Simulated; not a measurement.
# SiRh3Y, r2SCAN: a self-consistent calculation at fixed positions

Program: an electronic-structure code (development build), plane waves with its own PAW datasets. The cell is a known structure type with other elements put in, at an estimated volume. It was generated, and needn't be a real material.

## Input

Lengths are in Å, energies in eV and positions fractional. Keys for the starting density, mixing and convergence are left out.

```yaml
crystal:
  lattice:
    - [4.382433, 0.0, 0.0]
    - [0.0, 4.382433, 0.0]
    - [0.0, 0.0, 4.382433]
  atoms:
    - { symbol: Si, position: [0.5, 0.5, 0.5] }
    - { symbol: Rh, position: [0.0, 0.5, 0.5] }
    - { symbol: Rh, position: [0.5, 0.0, 0.5] }
    - { symbol: Rh, position: [0.5, 0.5, 0.0] }
    - { symbol: "Y", position: [0.0, 0.0, 0.0] }
kpoints:
  mp_grid: { grid: [4, 4, 4], shift: [0.5, 0.5, 0.5] }
magnetization:
  spin_polarized: false
scf:
  occupations: { method: cold, width: 0.0636 }
  lower_state_search: "off"
hamiltonian:
  pseudopotentials: { kind: paw }
  xc: r2scan
basis:
  ecutwfc: 500
```

## Result

- Free energy: -23748.1261 eV per cell, -4749.6252 eV per atom (its zero depends on the PAW datasets)
- Energy extrapolated to zero smearing: -23748.1261 eV per cell
- Valence electrons: 66
- k-points at the start of the run: 4
- Spin: not polarised

Electrons near each atom are the smooth valence density's integral over a sphere (radii in Å: Si 1.40, Rh 1.40, Y 1.40). The spheres may overlap, only waves up to 11 Å⁻¹ are summed, and the values aren't ionic charges.

| Atom | Electrons |
|---|---|
| Si 1 | 5.24 |
| Rh 2 | 16.55 |
| Rh 3 | 16.55 |
| Rh 4 | 16.55 |
| Y 5 | 8.75 |

Long-wave Fourier components of the smooth valence density, as its integral over the cell times exp(-iG·r), in electrons:

| h k l | d, Å | Re | Im |
|---|---|---|---|
| 0 0 1 | 4.382 | -8.44 | 0.00 |
| 0 1 0 | 4.382 | -8.44 | 0.00 |
| 1 0 0 | 4.382 | -8.44 | 0.00 |
| 0 1 1 | 3.099 | -4.53 | 0.00 |
| 0 1 -1 | 3.099 | -4.53 | 0.00 |
| 1 0 1 | 3.099 | -4.53 | 0.00 |
| 1 0 -1 | 3.099 | -4.53 | 0.00 |
| 1 1 0 | 3.099 | -4.53 | 0.00 |
| 1 -1 0 | 3.099 | -4.53 | 0.00 |
| 1 1 1 | 2.530 | 30.9 | 0.00 |
| 1 1 -1 | 2.530 | 30.9 | 0.00 |
| 1 -1 1 | 2.530 | 30.9 | 0.00 |
| 1 -1 -1 | 2.530 | 30.9 | 0.00 |
| 0 0 2 | 2.191 | 26.4 | 0.00 |

This state isn't known to be the ground state.
